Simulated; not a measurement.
# Pt4Ge2Cs4, a composed functional: a self-consistent calculation at fixed positions

Program: an electronic-structure code (development build), plane waves with its own PAW datasets. The cell is a known structure type with other elements put in, at an estimated volume. It was generated, and needn't be a real material.

## Input

Lengths are in Å, energies in eV and positions fractional. Keys for the starting density, mixing and convergence are left out.

```yaml
crystal:
  lattice:
    - [5.242165, 3.070918, 0.0]
    - [5.242165, -3.070918, 0.0]
    - [1.810313, 0.0, -8.422834]
  atoms:
    - { symbol: Pt, position: [0.25906, 0.99462, 0.9992] }
    - { symbol: Pt, position: [0.00538, 0.74094, 0.5008] }
    - { symbol: Pt, position: [0.74094, 0.00538, 0.0008] }
    - { symbol: Pt, position: [0.99462, 0.25906, 0.4992] }
    - { symbol: Ge, position: [0.1215, 0.8785, 0.75] }
    - { symbol: Ge, position: [0.8785, 0.1215, 0.25] }
    - { symbol: Cs, position: [0.4777, 0.2181, 0.6537] }
    - { symbol: Cs, position: [0.7819, 0.5223, 0.8463] }
    - { symbol: Cs, position: [0.5223, 0.7819, 0.3463] }
    - { symbol: Cs, position: [0.2181, 0.4777, 0.1537] }
kpoints:
  mp_grid: { grid: [2, 2, 1], shift: [0, 0, 0] }
magnetization:
  spin_polarized: false
scf:
  occupations: { method: gaussian, width: 0.1098 }
hamiltonian:
  pseudopotentials: { kind: paw }
  xc:
    exchange: pbe
    correlation: pbe
    exx: { coeff: 0.493, omega: 0.148 }
basis:
  ecutwfc: 420
```

## Result

The hybrid ran on the mesh above. Its free energy and density were then corrected to a 4×4×2 mesh, by adding the change that a PBE run showed between the two meshes.

- Free energy: -81424.6229 eV per cell, -8142.4623 eV per atom (its zero depends on the PAW datasets)
- Valence electrons: 136
- k-points at the start of the run: 3
- Spin: not polarised

Electrons near each atom are the smooth valence density's integral over a sphere (radii in Å: Pt 1.40, Ge 1.40, Cs 1.40). The spheres may overlap, only waves up to 11 Å⁻¹ are summed, and the values aren't ionic charges.

| Atom | Electrons |
|---|---|
| Pt 1 | 16.93 |
| Pt 2 | 16.93 |
| Pt 3 | 16.93 |
| Pt 4 | 16.93 |
| Ge 5 | 12.66 |
| Ge 6 | 12.66 |
| Cs 7 | 6.74 |
| Cs 8 | 6.74 |
| Cs 9 | 6.74 |
| Cs 10 | 6.74 |

Long-wave Fourier components of the smooth valence density, as its integral over the cell times exp(-iG·r), in electrons:

| h k l | d, Å | Re | Im |
|---|---|---|---|
| 0 1 0 | 5.269 | 36.8 | 0.00 |
| 1 0 0 | 5.269 | 36.8 | 0.00 |
| 1 1 0 | 5.125 | 14.7 | 0.00 |
| 0 1 1 | 4.701 | 14.7 | 0.00 |
| 1 0 1 | 4.701 | -14.7 | 0.00 |
| 0 1 -1 | 4.264 | 31.7 | 0.00 |
| 1 0 -1 | 4.264 | -31.7 | 0.00 |
| 0 0 2 | 4.211 | 26.0 | 0.00 |
| 1 1 2 | 3.652 | -5.33 | 0.00 |
| 0 1 2 | 3.478 | 2.50 | 0.00 |
| 1 0 2 | 3.478 | 2.50 | 0.00 |
| 0 1 -2 | 3.129 | 15.7 | 0.00 |
| 1 0 -2 | 3.129 | 15.7 | 0.00 |
| 1 -1 0 | 3.071 | -3.98 | 0.00 |

This state isn't known to be the ground state.
